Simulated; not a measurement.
# Cu8Cd2Ho2, PBE: a self-consistent calculation at fixed positions

Program: an electronic-structure code (development build), plane waves with its own PAW datasets. The cell is strained, with displaced atoms. It was generated, and needn't be a real material.

## Input

Lengths are in Å, energies in eV and positions fractional. Keys for the starting density, mixing and convergence are left out.

```yaml
crystal:
  lattice:
    - [-3.537221, 7.155419, 3.531912]
    - [3.611358, 0.011373, 3.583304]
    - [3.674107, 3.671841, -0.051377]
  atoms:
    - { symbol: Cu, position: [0.193408, 0.579751, 0.362094] }
    - { symbol: Cu, position: [0.688197, 0.070493, 0.355004] }
    - { symbol: Cu, position: [0.445024, 0.794544, 0.349522] }
    - { symbol: Cu, position: [0.920554, 0.294151, 0.399047] }
    - { symbol: Cu, position: [0.180589, 0.550829, 0.88495] }
    - { symbol: Cu, position: [0.689871, 0.032548, 0.877708] }
    - { symbol: Cu, position: [0.194659, 0.081458, 0.365827] }
    - { symbol: Cu, position: [0.695372, 0.57129, 0.393231] }
    - { symbol: Cd, position: [0.014337, 0.000439, 0.985743] }
    - { symbol: Cd, position: [0.493087, 0.499098, 0.009659] }
    - { symbol: Ho, position: [0.372033, 0.126965, 0.770875] }
    - { symbol: Ho, position: [0.863025, 0.624297, 0.780231] }
kpoints:
  mp_grid: { grid: [3, 4, 4], shift: [0.5, 0.5, 0.5] }
magnetization:
  spin_polarized: false
scf:
  occupations: { method: fermi_dirac }
  lower_state_search: "off"
hamiltonian:
  pseudopotentials: { kind: paw }
  xc: pbe
basis:
  ecutwfc: 420
```

## Result

- Free energy: -92146.3918 eV per cell, -7678.8660 eV per atom (its zero depends on the PAW datasets)
- Energy extrapolated to zero smearing: -92145.6555 eV per cell
- Valence electrons: 234
- k-points at the start of the run: 24
- Spin: not polarised

Electrons near each atom are the smooth valence density's integral over a sphere (radii in Å: Cu 1.40, Cd 1.40, Ho 1.40). The spheres may overlap, only waves up to 11 Å⁻¹ are summed, and the values aren't ionic charges.

| Atom | Electrons |
|---|---|
| Cu 1 | 18.65 |
| Cu 2 | 18.65 |
| Cu 3 | 18.67 |
| Cu 4 | 18.65 |
| Cu 5 | 18.60 |
| Cu 6 | 18.71 |
| Cu 7 | 18.63 |
| Cu 8 | 18.70 |
| Cd 9 | 18.81 |
| Cd 10 | 18.85 |
| Ho 11 | 19.02 |
| Ho 12 | 19.04 |

Long-wave Fourier components of the smooth valence density, as its integral over the cell times exp(-iG·r), in electrons:

| h k l | d, Å | Re | Im |
|---|---|---|---|
| 1 0 0 | 8.229 | -1.53 | 1.02 |
| 1 0 1 | 4.426 | -3.28 | 0.01 |
| 0 1 1 | 4.383 | 3.97 | 4.45 |
| 0 1 0 | 4.348 | 0.29 | 1.42 |
| 0 0 1 | 4.251 | -5.88 | -16.0 |
| 1 1 1 | 4.171 | -19.4 | 11.0 |
| 1 -1 0 | 4.154 | -8.13 | 16.9 |
| 2 0 0 | 4.115 | -21.7 | -11.8 |
| 1 -1 -1 | 3.623 | -3.79 | -6.99 |
| 2 0 1 | 3.620 | 3.25 | 0.68 |
| 1 1 0 | 3.595 | -1.48 | -1.79 |
| 1 0 -1 | 3.349 | 1.93 | -10.7 |
| 2 1 1 | 3.289 | -2.45 | 0.76 |
| 2 -1 0 | 3.287 | -3.26 | -5.56 |

This state isn't known to be the ground state.
